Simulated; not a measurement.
# O3Na, a composed functional: a self-consistent calculation at fixed positions

Program: an electronic-structure code (development build), plane waves with its own PAW datasets. The cell is a crystal's, with a point defect. It was generated, and needn't be a real material.

## Input

Lengths are in Å, energies in eV and positions fractional. Keys for the starting density, mixing and convergence are left out.

```yaml
crystal:
  lattice:
    - [3.935812, -0.008905, -0.017992]
    - [-0.008905, 3.904906, 0.018548]
    - [-0.017992, 0.018548, 3.945519]
  atoms:
    - { symbol: O, position: [0.546281, 0.500771, 0.982528] }
    - { symbol: O, position: [0.024573, 0.504663, 0.511057] }
    - { symbol: O, position: [0.534142, 0.965053, 0.507409] }
    - { symbol: Na, position: [0.996887, 0.977765, 0.045998] }
kpoints:
  mp_grid: { grid: [5, 5, 5], shift: [0.5, 0.5, 0.0] }
magnetization:
  spin_polarized: false
scf:
  occupations: { method: fermi_dirac }
  lower_state_search: "off"
hamiltonian:
  pseudopotentials: { kind: paw }
  xc: { exchange: { rpw86: 0.74, slater: 0.26 }, correlation: pbesol }
basis:
  ecutwfc: 420
```

## Result

- Free energy: -3177.6773 eV per cell, -794.4193 eV per atom (its zero depends on the PAW datasets)
- Energy extrapolated to zero smearing: -3177.5570 eV per cell
- Valence electrons: 27
- k-points at the start of the run: 63
- Spin: not polarised

Electrons near each atom are the smooth valence density's integral over a sphere (radii in Å: O 0.95, Na 1.40). The spheres may overlap, only waves up to 11 Å⁻¹ are summed, and the values aren't ionic charges.

| Atom | Electrons |
|---|---|
| O 1 | 5.09 |
| O 2 | 5.09 |
| O 3 | 5.08 |
| Na 4 | 8.18 |

Long-wave Fourier components of the smooth valence density, as the integral over the cell of the density times exp(-iG·r), in electrons:

| h k l | d, Å | Re | Im |
|---|---|---|---|
| 0 0 1 | 3.945 | 2.07 | -0.98 |
| 1 0 0 | 3.936 | 2.64 | 1.85 |
| 0 1 0 | 3.905 | 2.19 | 2.26 |
| 1 0 -1 | 2.799 | 2.35 | 3.23 |
| 0 1 1 | 2.788 | 2.39 | -2.47 |
| 1 -1 0 | 2.778 | 2.59 | 0.29 |
| 1 0 1 | 2.774 | 2.19 | -1.12 |
| 1 1 0 | 2.766 | 2.20 | 0.59 |
| 0 1 -1 | 2.762 | 1.96 | 2.24 |
| 1 -1 -1 | 2.286 | 15.2 | -1.74 |
| 1 1 1 | 2.265 | 15.5 | -2.33 |
| 1 1 -1 | 2.264 | 14.8 | 1.00 |
| 1 -1 1 | 2.258 | 14.7 | -5.04 |
| 0 0 2 | 1.973 | 12.6 | -2.89 |

This state isn't known to be the ground state.
